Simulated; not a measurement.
# Al2La2Si4, PBE: a self-consistent calculation at fixed positions

Program: an electronic-structure code (development build), plane waves with its own PAW datasets. The cell is a crystal's, with a point defect. It was generated, and needn't be a real material.

## Input

Lengths are in Å, energies in eV and positions fractional. Keys for the starting density, mixing and convergence are left out.

```yaml
crystal:
  lattice:
    - [2.156043, 3.704725, 0.026153]
    - [-2.114473, 3.680724, 0.021668]
    - [0.012225, 0.075255, 11.696379]
  atoms:
    - { symbol: Al, position: [0.995712, 0.034173, 0.183914] }
    - { symbol: La, position: [0.004342, 0.997632, 0.812657] }
    - { symbol: Si, position: [0.290656, 0.365937, 0.982647] }
    - { symbol: Si, position: [0.67289, 0.651514, 0.00788] }
    - { symbol: Si, position: [0.31553, 0.364875, 0.346096] }
    - { symbol: Si, position: [0.696137, 0.651452, 0.636998] }
    - { symbol: La, position: [0.367817, 0.309879, 0.574908] }
    - { symbol: Al, position: [0.616641, 0.669421, 0.406613] }
kpoints:
  mp_grid: { grid: [5, 5, 2], shift: [0.5, 0.0, 0.5] }
magnetization:
  spin_polarized: false
scf:
  occupations: { method: fermi_dirac }
  lower_state_search: "off"
hamiltonian:
  pseudopotentials: { kind: paw }
  xc: pbe
basis:
  ecutwfc: 420
```

## Result

- Free energy: -16116.7441 eV per cell, -2014.5930 eV per atom (its zero depends on the PAW datasets)
- Energy extrapolated to zero smearing: -16116.6767 eV per cell
- Valence electrons: 44
- k-points at the start of the run: 25
- Spin: not polarised

Electrons near each atom are the smooth valence density's integral over a sphere (radii in Å: Al 1.40, La 1.40, Si 1.40). The spheres may overlap, only waves up to 11 Å⁻¹ are summed, and the values aren't ionic charges.

| Atom | Electrons |
|---|---|
| Al 1 | 1.60 |
| La 2 | 8.23 |
| Si 3 | 3.31 |
| Si 4 | 3.27 |
| Si 5 | 3.34 |
| Si 6 | 3.76 |
| La 7 | 8.68 |
| Al 8 | 2.13 |

Long-wave Fourier components of the smooth valence density, as the integral over the cell of the density times exp(-iG·r), in electrons:

| h k l | d, Å | Re | Im |
|---|---|---|---|
| 0 0 1 | 11.696 | -3.55 | 10.1 |
| 0 0 2 | 5.848 | 2.77 | -0.44 |
| 0 0 3 | 3.898 | 0.05 | 3.86 |
| 1 0 0 | 3.715 | -0.68 | -3.62 |
| 1 1 0 | 3.692 | 0.16 | 3.79 |
| 0 1 0 | 3.679 | -0.60 | -4.07 |
| 1 0 1 | 3.549 | 5.64 | 5.50 |
| 1 1 1 | 3.534 | 3.27 | -0.76 |
| 1 0 -1 | 3.532 | 5.54 | -0.28 |
| 0 1 1 | 3.514 | 4.07 | 6.95 |
| 1 1 -1 | 3.508 | 4.44 | -6.39 |
| 0 1 -1 | 3.505 | 2.99 | 0.10 |
| 1 0 2 | 3.147 | -6.11 | 2.97 |
| 1 1 2 | 3.140 | -4.35 | 6.06 |

This state isn't known to be the ground state.
